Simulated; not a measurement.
# InMg2, r2SCAN: a self-consistent calculation at fixed positions

Program: an electronic-structure code (development build), plane waves with its own PAW datasets. The cell is a known structure type with other elements put in, then strained and with its atoms displaced. It was generated, and needn't be a real material.

## Input

Lengths are in Å, energies in eV and positions fractional. Keys for the starting density, mixing and convergence are left out.

```yaml
crystal:
  lattice:
    - [0.018823, 3.321964, 3.278012]
    - [3.407615, -0.028016, 3.324851]
    - [3.403417, 3.364605, -0.023818]
  atoms:
    - { symbol: In, position: [0.997102, 0.989588, 0.955717] }
    - { symbol: Mg, position: [0.224314, 0.256237, 0.257954] }
    - { symbol: Mg, position: [0.717716, 0.77864, 0.769154] }
kpoints:
  mp_grid: { grid: [5, 5, 5], shift: [0.5, 0.5, 0.0] }
magnetization:
  spin_polarized: false
scf:
  occupations: { method: fermi_dirac }
  lower_state_search: "off"
hamiltonian:
  pseudopotentials: { kind: paw }
  xc: r2scan
basis:
  ecutwfc: 500
```

## Result

- Free energy: -9464.5282 eV per cell, -3154.8427 eV per atom (its zero depends on the PAW datasets)
- Energy extrapolated to zero smearing: -9464.5038 eV per cell
- Valence electrons: 33
- k-points at the start of the run: 63
- Spin: not polarised

Electrons near each atom are the smooth valence density's integral over a sphere (radii in Å: In 1.40, Mg 1.40). The spheres may overlap, only waves up to 11 Å⁻¹ are summed, and the values aren't ionic charges.

| Atom | Electrons |
|---|---|
| In 1 | 11.68 |
| Mg 2 | 8.88 |
| Mg 3 | 8.91 |

Long-wave Fourier components of the smooth valence density, as the integral over the cell of the density times exp(-iG·r), in electrons:

| h k l | d, Å | Re | Im |
|---|---|---|---|
| 0 1 0 | 3.905 | 10.3 | 0.49 |
| 0 0 1 | 3.898 | 9.43 | 2.51 |
| 1 1 1 | 3.861 | 7.23 | 3.29 |
| 1 0 0 | 3.832 | 8.80 | 0.09 |
| 0 1 1 | 3.396 | -6.59 | 5.72 |
| 1 0 1 | 3.357 | -6.76 | 1.01 |
| 1 1 0 | 3.313 | -6.42 | -0.37 |
| 1 1 2 | 2.393 | 17.3 | 2.30 |
| 0 1 -1 | 2.383 | 18.4 | -1.56 |
| 1 -1 0 | 2.382 | 18.0 | 3.35 |
| 1 2 1 | 2.380 | 17.8 | 0.91 |
| 1 0 -1 | 2.363 | 17.8 | 1.83 |
| 2 1 1 | 2.333 | 17.6 | 4.23 |
| 0 2 1 | 2.046 | 2.43 | 2.59 |

This state isn't known to be the ground state.
